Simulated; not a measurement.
# C4N2H4, PBE: a self-consistent calculation at fixed positions

Program: an electronic-structure code (development build), plane waves with its own PAW datasets. The system is an isolated atom, molecule or cluster in a periodic box.

## Input

Lengths are in Å, energies in eV and positions fractional. Keys for the starting density, mixing and convergence are left out.

```yaml
crystal:
  lattice:
    - [12.559963, 0.0, 0.0]
    - [0.0, 10.5866, 0.0]
    - [0.0, 0.0, 9.668847]
  atoms:
    - { symbol: C, position: [0.401167406, 0.453522153, 0.484100582] }
    - { symbol: "N", position: [0.48509677, 0.382482947, 0.436915408] }
    - { symbol: C, position: [0.586584361, 0.43817798, 0.466963062] }
    - { symbol: C, position: [0.600287741, 0.555791332, 0.51464656] }
    - { symbol: "N", position: [0.51476405, 0.60803207, 0.563335621] }
    - { symbol: C, position: [0.414893014, 0.577251479, 0.54400342] }
    - { symbol: H, position: [0.322389006, 0.411042251, 0.471750491] }
    - { symbol: H, position: [0.657931394, 0.386120619, 0.4187877] }
    - { symbol: H, position: [0.677610994, 0.587580056, 0.535180419] }
    - { symbol: H, position: [0.343683492, 0.617517053, 0.5812123] }
kpoints:
  mp_grid: { grid: [1, 1, 1], shift: [0.0, 0.0, 0.0] }
magnetization:
  spin_polarized: false
scf:
  occupations: { method: fixed }
  lower_state_search: "off"
hamiltonian:
  pseudopotentials: { kind: paw }
  xc: pbe
basis:
  ecutwfc: 420
```

## Result

- Free energy: -1833.3288 eV per cell, -183.3329 eV per atom (its zero depends on the PAW datasets)
- Valence electrons: 30
- k-points at the start of the run: 1
- Spin: not polarised

Electrons near each atom are the smooth valence density's integral over a sphere (radii in Å: C 1.06, N 1.02, H 0.66). The spheres may overlap, only waves up to 11 Å⁻¹ are summed, and the values aren't ionic charges.

| Atom | Electrons |
|---|---|
| C 1 | 4.66 |
| N 2 | 5.23 |
| C 3 | 4.66 |
| C 4 | 5.11 |
| N 5 | 5.59 |
| C 6 | 4.86 |
| H 7 | 0.87 |
| H 8 | 0.81 |
| H 9 | 0.93 |
| H 10 | 0.91 |

Long-wave Fourier components of the smooth valence density, as its integral over the cell times exp(-iG·r), in electrons:

| h k l | d, Å | Re | Im |
|---|---|---|---|
| 1 0 0 | 12.560 | -24.7 | 0.08 |
| 0 1 0 | 10.587 | -24.4 | 0.30 |
| 0 0 1 | 9.669 | -27.2 | 0.25 |
| 1 1 0 | 8.095 | 19.7 | -0.36 |
| 1 -1 0 | 8.095 | 20.2 | 0.09 |
| 1 0 1 | 7.662 | 22.9 | -0.31 |
| 1 0 -1 | 7.662 | 21.8 | 0.12 |
| 0 1 1 | 7.139 | 18.0 | -0.50 |
| 0 1 -1 | 7.139 | 26.4 | -0.02 |
| 2 0 0 | 6.280 | 13.0 | -0.05 |
| 1 1 1 | 6.207 | -14.6 | 0.62 |
| 1 1 -1 | 6.207 | -21.0 | 0.06 |
| 1 -1 1 | 6.207 | -22.4 | 0.09 |
| 1 -1 -1 | 6.207 | -14.5 | -0.19 |

This state isn't known to be the ground state.
